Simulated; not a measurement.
# Pr2Co2AlC, PBE: a self-consistent calculation at fixed positions

Program: an electronic-structure code (development build), plane waves with its own PAW datasets. The cell is disordered. It was generated, and needn't be a real material.

## Input

Lengths are in Å, energies in eV and positions fractional. Keys for the starting density, mixing and convergence are left out.

```yaml
crystal:
  lattice:
    - [4.502528, 0.296527, 0.497578]
    - [0.041397, 4.982983, -0.504849]
    - [0.182134, 0.564729, 5.671417]
  atoms:
    - { symbol: Pr, position: [0.19121, 0.815808, 0.810628] }
    - { symbol: Pr, position: [0.661404, 0.450226, 0.118381] }
    - { symbol: Co, position: [0.695122, 0.156766, 0.663071] }
    - { symbol: Co, position: [0.95622, 0.877345, 0.322041] }
    - { symbol: Al, position: [0.442962, 0.978572, 0.342218] }
    - { symbol: C, position: [0.973297, 0.478812, 0.519641] }
kpoints:
  mp_grid: { grid: [4, 4, 3], shift: [0.5, 0.5, 0.5] }
magnetization:
  spin_polarized: false
scf:
  occupations: { method: fermi_dirac }
  lower_state_search: "off"
hamiltonian:
  pseudopotentials: { kind: paw }
  xc: pbe
basis:
  ecutwfc: 420
```

## Result

- Free energy: -24905.0676 eV per cell, -4150.8446 eV per atom (its zero depends on the PAW datasets)
- Energy extrapolated to zero smearing: -24904.6275 eV per cell
- Valence electrons: 67
- k-points at the start of the run: 24
- Spin: not polarised

Electrons near each atom are the smooth valence density's integral over a sphere (radii in Å: Pr 1.40, Co 1.39, Al 1.40, C 1.06). The spheres may overlap, only waves up to 11 Å⁻¹ are summed, and the values aren't ionic charges.

| Atom | Electrons |
|---|---|
| Pr 1 | 10.46 |
| Pr 2 | 10.44 |
| Co 3 | 16.49 |
| Co 4 | 16.69 |
| Al 5 | 2.35 |
| C 6 | 3.25 |

Long-wave Fourier components of the smooth valence density, as its integral over the cell times exp(-iG·r), in electrons:

| h k l | d, Å | Re | Im |
|---|---|---|---|
| 0 0 1 | 5.640 | -8.41 | 0.59 |
| 0 1 0 | 4.999 | 12.6 | 3.35 |
| 1 0 0 | 4.481 | 9.53 | 17.2 |
| 1 0 1 | 3.792 | -5.07 | -16.5 |
| 0 1 -1 | 3.761 | -21.2 | -0.88 |
| 0 1 1 | 3.721 | 1.10 | 6.66 |
| 1 1 0 | 3.446 | 23.2 | 16.7 |
| 1 0 -1 | 3.281 | -8.40 | 3.53 |
| 1 -1 0 | 3.237 | -7.28 | -13.7 |
| 1 1 1 | 3.090 | -0.11 | -8.90 |
| 1 -1 1 | 2.956 | -4.47 | -28.8 |
| 0 0 2 | 2.820 | -14.6 | -3.14 |
| 1 1 -1 | 2.811 | 1.49 | -14.2 |
| 1 -1 -1 | 2.679 | 10.6 | 19.5 |

This state isn't known to be the ground state.
